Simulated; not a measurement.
# Cu3O7PrBa2, r2SCAN: a self-consistent calculation at fixed positions

Program: an electronic-structure code (development build), plane waves with its own PAW datasets. The cell is strained, with displaced atoms. It was generated, and needn't be a real material.

## Input

Lengths are in Å, energies in eV and positions fractional. Keys for the starting density, mixing and convergence are left out.

```yaml
crystal:
  lattice:
    - [3.864782, 0.008186, -0.013541]
    - [0.008321, 3.918452, 0.005075]
    - [-0.041038, 0.015129, 11.737453]
  atoms:
    - { symbol: Cu, position: [0.987057, 0.986972, 0.000642] }
    - { symbol: O, position: [0.97714, 0.502424, 0.986917] }
    - { symbol: O, position: [0.463471, 0.006363, 0.380685] }
    - { symbol: O, position: [0.503107, 0.999715, 0.62435] }
    - { symbol: O, position: [0.000582, 0.535986, 0.364526] }
    - { symbol: O, position: [0.002832, 0.503625, 0.637646] }
    - { symbol: Pr, position: [0.494961, 0.504427, 0.497465] }
    - { symbol: Ba, position: [0.483253, 0.477159, 0.188402] }
    - { symbol: Ba, position: [0.484808, 0.521124, 0.82042] }
    - { symbol: Cu, position: [0.031414, 0.001401, 0.365882] }
    - { symbol: Cu, position: [0.012123, 0.017473, 0.656378] }
    - { symbol: O, position: [0.014242, 0.021074, 0.163019] }
    - { symbol: O, position: [0.998801, 0.018115, 0.818946] }
kpoints:
  mp_grid: { grid: [5, 5, 2], shift: [0.0, 0.5, 0.5] }
magnetization:
  spin_polarized: false
scf:
  occupations: { method: fermi_dirac }
  lower_state_search: standard
hamiltonian:
  pseudopotentials: { kind: paw }
  xc: r2scan
basis:
  ecutwfc: 500
```

## Result

- Free energy: -42757.4068 eV per cell, -3289.0313 eV per atom (its zero depends on the PAW datasets)
- Energy extrapolated to zero smearing: -42757.2316 eV per cell
- Valence electrons: 132
- k-points at the start of the run: 25
- Spin: not polarised

Electrons near each atom are the smooth valence density's integral over a sphere (radii in Å: Cu 1.40, O 0.95, Pr 1.40, Ba 1.40). The spheres may overlap, only waves up to 11 Å⁻¹ are summed, and the values aren't ionic charges.

| Atom | Electrons |
|---|---|
| Cu 1 | 18.88 |
| O 2 | 5.63 |
| O 3 | 5.82 |
| O 4 | 5.68 |
| O 5 | 5.72 |
| O 6 | 5.68 |
| Pr 7 | 10.37 |
| Ba 8 | 7.39 |
| Ba 9 | 7.42 |
| Cu 10 | 19.69 |
| Cu 11 | 19.33 |
| O 12 | 5.63 |
| O 13 | 5.66 |

Long-wave Fourier components of the smooth valence density, as the integral over the cell of the density times exp(-iG·r), in electrons:

| h k l | d, Å | Re | Im |
|---|---|---|---|
| 0 0 1 | 11.737 | -13.6 | 2.13 |
| 0 0 2 | 5.869 | 6.97 | 2.15 |
| 0 1 0 | 3.918 | 35.1 | -0.54 |
| 0 0 3 | 3.912 | 37.5 | -6.85 |
| 1 0 0 | 3.865 | 45.4 | -5.14 |
| 0 1 1 | 3.720 | -0.58 | 2.16 |
| 0 1 -1 | 3.714 | -1.95 | -0.26 |
| 1 0 -1 | 3.679 | 13.0 | 2.99 |
| 1 0 1 | 3.663 | 7.76 | 7.33 |
| 0 1 2 | 3.263 | -4.71 | 1.86 |
| 0 1 -2 | 3.255 | 1.46 | 3.43 |
| 1 0 -2 | 3.238 | 1.80 | 2.57 |
| 1 0 2 | 3.217 | 6.71 | 3.61 |
| 0 0 4 | 2.934 | -21.4 | 8.52 |

This state isn't known to be the ground state. Spin polarisation was switched off, and a magnetic state may lie much lower.
